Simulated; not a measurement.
# Cs2H6B6, PBE: a self-consistent calculation at fixed positions

Program: an electronic-structure code (development build), plane waves with its own PAW datasets. The cell is a crystal's, with a point defect. It was generated, and needn't be a real material.

## Input

Lengths are in Å, energies in eV and positions fractional. Keys for the starting density, mixing and convergence are left out.

```yaml
crystal:
  lattice:
    - [0.003652, 4.923509, 4.923805]
    - [4.791978, 0.028362, 4.899096]
    - [4.827274, 4.934095, -0.006934]
  atoms:
    - { symbol: Cs, position: [0.240455, 0.242239, 0.247616] }
    - { symbol: Cs, position: [0.747293, 0.740407, 0.76404] }
    - { symbol: H, position: [0.75412, 0.252236, 0.239799] }
    - { symbol: B, position: [0.242202, 0.756446, 0.245933] }
    - { symbol: H, position: [0.242954, 0.756647, 0.757875] }
    - { symbol: H, position: [0.744135, 0.247793, 0.755196] }
    - { symbol: H, position: [0.243157, 0.238831, 0.761216] }
    - { symbol: H, position: [0.758761, 0.765891, 0.234265] }
    - { symbol: H, position: [0.880608, 0.120123, 0.124941] }
    - { symbol: B, position: [0.138447, 0.872952, 0.114363] }
    - { symbol: B, position: [0.125055, 0.884879, 0.864598] }
    - { symbol: B, position: [0.878561, 0.137942, 0.872351] }
    - { symbol: B, position: [0.129808, 0.12737, 0.868177] }
    - { symbol: B, position: [0.869262, 0.868469, 0.129878] }
kpoints:
  mp_grid: { grid: [3, 3, 3], shift: [0.5, 0.0, 0.0] }
magnetization:
  spin_polarized: false
scf:
  occupations: { method: fermi_dirac }
  lower_state_search: "off"
hamiltonian:
  pseudopotentials: { kind: paw }
  xc: pbe
basis:
  ecutwfc: 420
```

## Result

- Free energy: -12362.1045 eV per cell, -883.0075 eV per atom (its zero depends on the PAW datasets)
- Energy extrapolated to zero smearing: -12361.9892 eV per cell
- Valence electrons: 42
- k-points at the start of the run: 14
- Spin: not polarised

Electrons near each atom are the smooth valence density's integral over a sphere (radii in Å: Cs 1.40, H 0.66, B 1.15). The spheres may overlap, only waves up to 11 Å⁻¹ are summed, and the values aren't ionic charges.

| Atom | Electrons |
|---|---|
| Cs 1 | 6.68 |
| Cs 2 | 6.68 |
| H 3 | 0.58 |
| B 4 | 3.19 |
| H 5 | 0.83 |
| H 6 | 0.75 |
| H 7 | 0.85 |
| H 8 | 0.91 |
| H 9 | 0.60 |
| B 10 | 4.10 |
| B 11 | 3.63 |
| B 12 | 3.32 |
| B 13 | 3.54 |
| B 14 | 3.29 |

Long-wave Fourier components of the smooth valence density, as its integral over the cell times exp(-iG·r), in electrons:

| h k l | d, Å | Re | Im |
|---|---|---|---|
| 0 0 1 | 5.654 | 10.1 | -0.26 |
| 1 1 1 | 5.643 | 8.69 | -0.78 |
| 1 0 0 | 5.637 | 9.51 | -2.89 |
| 0 1 0 | 5.599 | 9.25 | 2.46 |
| 1 1 0 | 4.915 | -0.62 | -1.59 |
| 1 0 1 | 4.915 | -3.37 | -0.04 |
| 0 1 1 | 4.808 | 0.95 | 1.46 |
| 2 1 1 | 3.482 | 7.43 | 0.36 |
| 0 1 -1 | 3.469 | 7.27 | 0.70 |
| 1 1 2 | 3.450 | 8.65 | 1.16 |
| 1 0 -1 | 3.448 | 10.1 | -0.83 |
| 1 2 1 | 3.426 | 10.2 | 1.70 |
| 1 -1 0 | 3.423 | 8.33 | -1.57 |
| 2 1 2 | 2.965 | 1.75 | 1.48 |

This state isn't known to be the ground state.
